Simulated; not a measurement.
# Re2Ga2Si2, r2SCAN: a self-consistent calculation at fixed positions

Program: an electronic-structure code (development build), plane waves with its own PAW datasets. The cell matches entry 4345680 of the Crystallography Open Database, at 1.036 times its volume per atom.

## Input

Lengths are in Å, energies in eV and positions fractional. Keys for the starting density, mixing and convergence are left out.

```yaml
crystal:
  lattice:
    - [3.232179, 0.0, 0.0]
    - [0.0, 3.232179, 0.0]
    - [0.0, 0.0, 8.149762]
  atoms:
    - { symbol: Re, position: [0.75, 0.75, 0.73063] }
    - { symbol: Re, position: [0.25, 0.25, 0.26937] }
    - { symbol: Ga, position: [0.25, 0.25, 0.9146] }
    - { symbol: Ga, position: [0.75, 0.75, 0.0854] }
    - { symbol: Si, position: [0.75, 0.75, 0.4152] }
    - { symbol: Si, position: [0.25, 0.25, 0.5848] }
kpoints:
  mp_grid: { grid: [6, 6, 3], shift: [0.5, 0.5, 0.5] }
magnetization:
  spin_polarized: false
scf:
  occupations: { method: fermi_dirac, width: 0.0114 }
  lower_state_search: "off"
hamiltonian:
  pseudopotentials: { kind: paw }
  xc: r2scan
basis:
  ecutwfc: 500
```

## Result

- Free energy: -30622.1627 eV per cell, -5103.6938 eV per atom (its zero depends on the PAW datasets)
- Energy extrapolated to zero smearing: -30622.1627 eV per cell
- Valence electrons: 64
- k-points at the start of the run: 12
- Spin: not polarised

Electrons near each atom are the smooth valence density's integral over a sphere (radii in Å: Re 1.40, Ga 1.40, Si 1.40). The spheres may overlap, only waves up to 11 Å⁻¹ are summed, and the values aren't ionic charges.

| Atom | Electrons |
|---|---|
| Re 1 | 13.86 |
| Re 2 | 13.86 |
| Ga 3 | 12.36 |
| Ga 4 | 12.36 |
| Si 5 | 3.84 |
| Si 6 | 3.84 |

Long-wave Fourier components of the smooth valence density, as its integral over the cell times exp(-iG·r), in electrons:

| h k l | d, Å | Re | Im |
|---|---|---|---|
| 0 0 1 | 8.150 | 11.9 | 0.00 |
| 0 0 2 | 4.075 | -8.81 | 0.00 |
| 0 1 1 | 3.005 | -6.08 | 0.00 |
| 0 1 -1 | 3.005 | 6.08 | 0.00 |
| 1 0 1 | 3.005 | -6.08 | 0.00 |
| 1 0 -1 | 3.005 | 6.08 | 0.00 |
| 0 0 3 | 2.717 | 4.72 | 0.00 |
| 0 1 2 | 2.532 | 16.7 | 0.00 |
| 0 1 -2 | 2.532 | -16.7 | 0.00 |
| 1 0 2 | 2.532 | 16.7 | 0.00 |
| 1 0 -2 | 2.532 | -16.7 | 0.00 |
| 1 1 0 | 2.285 | -27.4 | 0.00 |
| 1 -1 0 | 2.285 | 27.4 | 0.00 |
| 1 1 1 | 2.201 | -11.1 | 0.00 |

This state isn't known to be the ground state.
